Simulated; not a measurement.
# P2Se2K2, PBE with spin-orbit coupling: a self-consistent calculation at fixed positions

Program: an electronic-structure code (development build), plane waves with its own PAW datasets. The cell is a known structure type with other elements put in, at an estimated volume. It was generated, and needn't be a real material.

## Input

Lengths are in Å, energies in eV and positions fractional. Keys for the starting density, mixing and convergence are left out.

```yaml
crystal:
  lattice:
    - [4.502782, 0.0, 0.0]
    - [0.0, 4.502782, 0.0]
    - [0.0, 0.0, 7.561087]
  atoms:
    - { symbol: P, position: [0.0, 0.0, 0.0] }
    - { symbol: P, position: [0.5, 0.5, 0.0] }
    - { symbol: Se, position: [0.0, 0.5, 0.2158] }
    - { symbol: Se, position: [0.5, 0.0, 0.7842] }
    - { symbol: K, position: [0.0, 0.5, 0.6579] }
    - { symbol: K, position: [0.5, 0.0, 0.3421] }
kpoints:
  mp_grid: { grid: [4, 4, 3], shift: [0.0, 0.0, 0.5] }
magnetization:
  noncollinear: true
  spin_orbit: true
scf:
  occupations: { method: fermi_dirac }
hamiltonian:
  pseudopotentials: { kind: paw_fr }
  xc: pbe
basis:
  ecutwfc: 420
```

## Result

- Free energy: -15524.1114 eV per cell, -2587.3519 eV per atom (its zero depends on the PAW datasets)
- Energy extrapolated to zero smearing: -15523.9791 eV per cell
- Valence electrons: 60
- k-points at the start of the run: 12
- Spin: spinor wavefunctions, with every site's spin moment under 0.01 μB

Electrons near each atom are the smooth valence density's integral over a sphere (radii in Å: P 1.39, Se 1.40, K 1.40). The spheres may overlap, only waves up to 11 Å⁻¹ are summed, and the values aren't ionic charges.

| Atom | Electrons |
|---|---|
| P 1 | 4.03 |
| P 2 | 4.03 |
| Se 3 | 14.90 |
| Se 4 | 14.90 |
| K 5 | 7.86 |
| K 6 | 7.86 |

Long-wave Fourier components of the smooth valence density, as its integral over the cell times exp(-iG·r), in electrons:

| h k l | d, Å | Re | Im |
|---|---|---|---|
| 0 0 1 | 7.561 | 6.19 | 0.00 |
| 0 1 1 | 3.869 | 0.00 | 14.2 |
| 0 1 -1 | 3.869 | 0.00 | -14.2 |
| 1 0 1 | 3.869 | 0.00 | -14.2 |
| 1 0 -1 | 3.869 | 0.00 | 14.2 |
| 0 0 2 | 3.780 | -22.3 | 0.00 |
| 1 1 0 | 3.184 | -29.4 | 0.00 |
| 1 -1 0 | 3.184 | -29.4 | 0.00 |
| 1 1 1 | 2.934 | 4.11 | 0.00 |
| 1 1 -1 | 2.934 | 4.11 | 0.00 |
| 1 -1 1 | 2.934 | 4.11 | 0.00 |
| 1 -1 -1 | 2.934 | 4.11 | 0.00 |
| 0 1 2 | 2.895 | 0.00 | 17.7 |
| 0 1 -2 | 2.895 | 0.00 | -17.7 |

This state isn't known to be the ground state.
